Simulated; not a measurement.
# Ba2WO6Fe, r2SCAN: a self-consistent calculation at fixed positions

Program: an electronic-structure code (development build), plane waves with its own PAW datasets. The cell is a slab in vacuum. It was generated, and needn't be a real material.

## Input

Lengths are in Å, energies in eV and positions fractional. Keys for the starting density, mixing and convergence are left out.

```yaml
crystal:
  lattice:
    - [5.734805, 0.0, 0.0]
    - [-2.862104, -4.945889, 0.0]
    - [0.0, 0.0, 20.67043454]
  atoms:
    - { symbol: Ba, position: [0.697652, 0.28613, 0.41777907] }
    - { symbol: Ba, position: [0.023609, 0.948813, 0.53127342] }
    - { symbol: W, position: [0.719049, 0.315328, 0.58878465], spin: 1.0 }
    - { symbol: O, position: [0.023125, 0.45749, 0.53486462] }
    - { symbol: O, position: [0.209736, 0.806875, 0.41470344] }
    - { symbol: O, position: [0.724384, 0.812549, 0.41266517] }
    - { symbol: O, position: [0.553972, 0.454559, 0.53127342] }
    - { symbol: O, position: [0.199042, 0.267205, 0.41121535] }
    - { symbol: O, position: [0.545929, 0.978363, 0.5335311] }
    - { symbol: Fe, position: [0.374924, 0.626663, 0.47564617], spin: -4.0 }
kpoints:
  mp_grid: { grid: [4, 4, 1], shift: [0.0, 0.0, 0.0] }
magnetization:
  spin_polarized: true
scf:
  occupations: { method: fermi_dirac }
hamiltonian:
  pseudopotentials: { kind: paw }
  xc: r2scan
efield:
  axis: 3
  dipole_correction: true
basis:
  ecutwfc: 500
```

## Result

- Free energy: -30220.5205 eV per cell, -3022.0521 eV per atom (its zero depends on the PAW datasets)
- Energy extrapolated to zero smearing: -30220.4773 eV per cell
- Valence electrons: 86
- k-points at the start of the run: 10
- Spin: collinear
- Total spin moment of the cell: about -0.4 μB

Electrons near each atom are the smooth valence density's integral over a sphere (radii in Å: Ba 1.40, W 1.40, O 0.95, Fe 1.40). The spheres may overlap, only waves up to 11 Å⁻¹ are summed, and the values aren't ionic charges. The spin moments are the program's own, from other spheres that don't overlap.

| Atom | Electrons | Spin moment, μB |
|---|---|---|
| Ba 1 | 7.35 | -0.01 |
| Ba 2 | 7.36 | 0.00 |
| W 3 | 12.68 | 0.72 |
| O 4 | 5.73 | -0.01 |
| O 5 | 5.43 | 0.21 |
| O 6 | 5.41 | 0.32 |
| O 7 | 5.72 | 0.01 |
| O 8 | 5.38 | 0.53 |
| O 9 | 5.66 | 0.01 |
| Fe 10 | 15.19 | -3.67 |

Long-wave Fourier components of the smooth valence density, as its integral over the cell times exp(-iG·r), in electrons:

| h k l | d, Å | Re | Im |
|---|---|---|---|
| 0 0 1 | 20.670 | -78.1 | -3.76 |
| 0 0 2 | 10.335 | 57.4 | 5.95 |
| 0 0 3 | 6.890 | -31.3 | -5.40 |
| 0 0 4 | 5.168 | 7.73 | 1.89 |
| 1 0 0 | 4.964 | -10.4 | 3.32 |
| 1 -1 0 | 4.959 | -9.04 | 4.73 |
| 0 1 0 | 4.946 | -10.9 | -1.45 |
| 1 0 1 | 4.826 | 2.89 | -1.29 |
| 1 0 -1 | 4.826 | 17.1 | -2.03 |
| 1 -1 1 | 4.822 | 12.6 | -10.7 |
| 1 -1 -1 | 4.822 | 2.79 | -0.62 |
| 0 1 1 | 4.810 | 16.4 | -1.97 |
| 0 1 -1 | 4.810 | 4.28 | 1.72 |
| 1 0 2 | 4.474 | 3.07 | -3.51 |

This state isn't known to be the ground state.
